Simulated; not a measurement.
# Pd5Ca, a composed functional: a self-consistent calculation at fixed positions

Program: an electronic-structure code (development build), plane waves with its own PAW datasets. The cell is a known structure type with other elements put in, at an estimated volume. It was generated, and needn't be a real material.

## Input

Lengths are in Å, energies in eV and positions fractional. Keys for the starting density, mixing and convergence are left out.

```yaml
crystal:
  lattice:
    - [0.0, 3.634902, 3.634902]
    - [3.634902, 0.0, 3.634902]
    - [3.634902, 3.634902, 0.0]
  atoms:
    - { symbol: Pd, position: [0.25, 0.25, 0.25] }
    - { symbol: Ca, position: [0.0, 0.0, 0.0] }
    - { symbol: Pd, position: [0.625, 0.625, 0.625] }
    - { symbol: Pd, position: [0.125, 0.625, 0.625] }
    - { symbol: Pd, position: [0.625, 0.625, 0.125] }
    - { symbol: Pd, position: [0.625, 0.125, 0.625] }
kpoints:
  mp_grid: { grid: [4, 4, 4], shift: [0.0, 0.0, 0.0] }
magnetization:
  spin_polarized: false
scf:
  occupations: { method: fermi_dirac }
  lower_state_search: "off"
hamiltonian:
  pseudopotentials: { kind: paw }
  xc: { exchange: { pbe: 0.15, rpbe: 0.85 }, correlation: pbesol }
basis:
  ecutwfc: 420
```

## Result

- Free energy: -36765.7657 eV per cell, -6127.6276 eV per atom (its zero depends on the PAW datasets)
- Energy extrapolated to zero smearing: -36765.6635 eV per cell
- Valence electrons: 100
- k-points at the start of the run: 8
- Spin: not polarised

Electrons near each atom are the smooth valence density's integral over a sphere (radii in Å: Pd 1.40, Ca 1.40). The spheres may overlap, only waves up to 11 Å⁻¹ are summed, and the values aren't ionic charges.

| Atom | Electrons |
|---|---|
| Pd 1 | 17.15 |
| Ca 2 | 8.61 |
| Pd 3 | 17.57 |
| Pd 4 | 17.57 |
| Pd 5 | 17.57 |
| Pd 6 | 17.57 |

Long-wave Fourier components of the smooth valence density, as the integral over the cell of the density times exp(-iG·r), in electrons:

| h k l | d, Å | Re | Im |
|---|---|---|---|
| 0 0 1 | 4.197 | -13.0 | 5.87 |
| 0 1 0 | 4.197 | -13.0 | 5.87 |
| 1 0 0 | 4.197 | -13.0 | 5.87 |
| 1 1 1 | 4.197 | -13.0 | -5.87 |
| 0 1 1 | 3.635 | -6.81 | 0.00 |
| 1 0 1 | 3.635 | -6.81 | 0.00 |
| 1 1 0 | 3.635 | -6.81 | 0.00 |
| 0 1 -1 | 2.570 | 15.0 | 0.00 |
| 1 0 -1 | 2.570 | 15.0 | 0.00 |
| 1 1 2 | 2.570 | 15.0 | 0.00 |
| 1 2 1 | 2.570 | 15.0 | 0.00 |
| 1 -1 0 | 2.570 | 15.0 | 0.00 |
| 2 1 1 | 2.570 | 15.0 | 0.00 |
| 0 1 2 | 2.192 | 16.0 | 20.4 |

This state isn't known to be the ground state.
